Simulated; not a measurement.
# P8Cd4, r2SCAN: a self-consistent calculation at fixed positions

Program: an electronic-structure code (development build), plane waves with its own PAW datasets. The cell matches entry 2106966 of the Crystallography Open Database, at 0.980 times its volume per atom.

## Input

Lengths are in Å, energies in eV and positions fractional. Keys for the starting density, mixing and convergence are left out.

```yaml
crystal:
  lattice:
    - [9.832736, 0.0, 0.0]
    - [0.0, 5.371256, 0.0]
    - [0.0, 0.0, 5.135866]
  atoms:
    - { symbol: P, position: [0.9926, 0.2697, 0.9324] }
    - { symbol: P, position: [0.0074, 0.7303, 0.4324] }
    - { symbol: P, position: [0.5074, 0.7697, 0.4324] }
    - { symbol: P, position: [0.4926, 0.2303, 0.9324] }
    - { symbol: P, position: [0.1186, 0.4458, 0.585] }
    - { symbol: P, position: [0.8814, 0.5542, 0.085] }
    - { symbol: P, position: [0.3814, 0.9458, 0.085] }
    - { symbol: P, position: [0.6186, 0.0542, 0.585] }
    - { symbol: Cd, position: [0.1529, 0.1016, 0.2606] }
    - { symbol: Cd, position: [0.8471, 0.8984, 0.7606] }
    - { symbol: Cd, position: [0.3471, 0.6016, 0.7606] }
    - { symbol: Cd, position: [0.6529, 0.3984, 0.2606] }
kpoints:
  mp_grid: { grid: [2, 4, 4], shift: [0.0, 0.5, 0.0] }
magnetization:
  spin_polarized: false
scf:
  occupations: { method: fermi_dirac, width: 0.0296 }
  lower_state_search: "off"
hamiltonian:
  pseudopotentials: { kind: paw }
  xc: r2scan
basis:
  ecutwfc: 500
```

## Result

- Free energy: -39147.4301 eV per cell, -3262.2858 eV per atom (its zero depends on the PAW datasets)
- Energy extrapolated to zero smearing: -39147.4301 eV per cell
- Valence electrons: 120
- k-points at the start of the run: 12
- Spin: not polarised

Electrons near each atom are the smooth valence density's integral over a sphere (radii in Å: P 1.39, Cd 1.40). The spheres may overlap, only waves up to 11 Å⁻¹ are summed, and the values aren't ionic charges.

| Atom | Electrons |
|---|---|
| P 1 | 4.86 |
| P 2 | 4.86 |
| P 3 | 4.86 |
| P 4 | 4.86 |
| P 5 | 4.85 |
| P 6 | 4.85 |
| P 7 | 4.85 |
| P 8 | 4.85 |
| Cd 9 | 18.89 |
| Cd 10 | 18.89 |
| Cd 11 | 18.89 |
| Cd 12 | 18.89 |

Long-wave Fourier components of the smooth valence density, as its integral over the cell times exp(-iG·r), in electrons:

| h k l | d, Å | Re | Im |
|---|---|---|---|
| 2 0 0 | 4.916 | -8.55 | 0.00 |
| 1 1 0 | 4.714 | 20.0 | 0.00 |
| 1 -1 0 | 4.714 | 20.0 | 0.00 |
| 0 1 1 | 3.712 | -30.3 | -3.90 |
| 0 1 -1 | 3.712 | 30.3 | -3.90 |
| 2 1 0 | 3.627 | -36.0 | 0.00 |
| 2 -1 0 | 3.627 | 36.0 | 0.00 |
| 2 0 1 | 3.551 | -51.5 | 12.8 |
| 2 0 -1 | 3.551 | 51.5 | 12.8 |
| 1 1 1 | 3.473 | -41.7 | -2.63 |
| 1 1 -1 | 3.473 | 41.7 | -2.63 |
| 1 -1 1 | 3.473 | -41.7 | -2.63 |
| 1 -1 -1 | 3.473 | 41.7 | -2.63 |
| 2 1 1 | 2.962 | 13.8 | -6.82 |

This state isn't known to be the ground state.
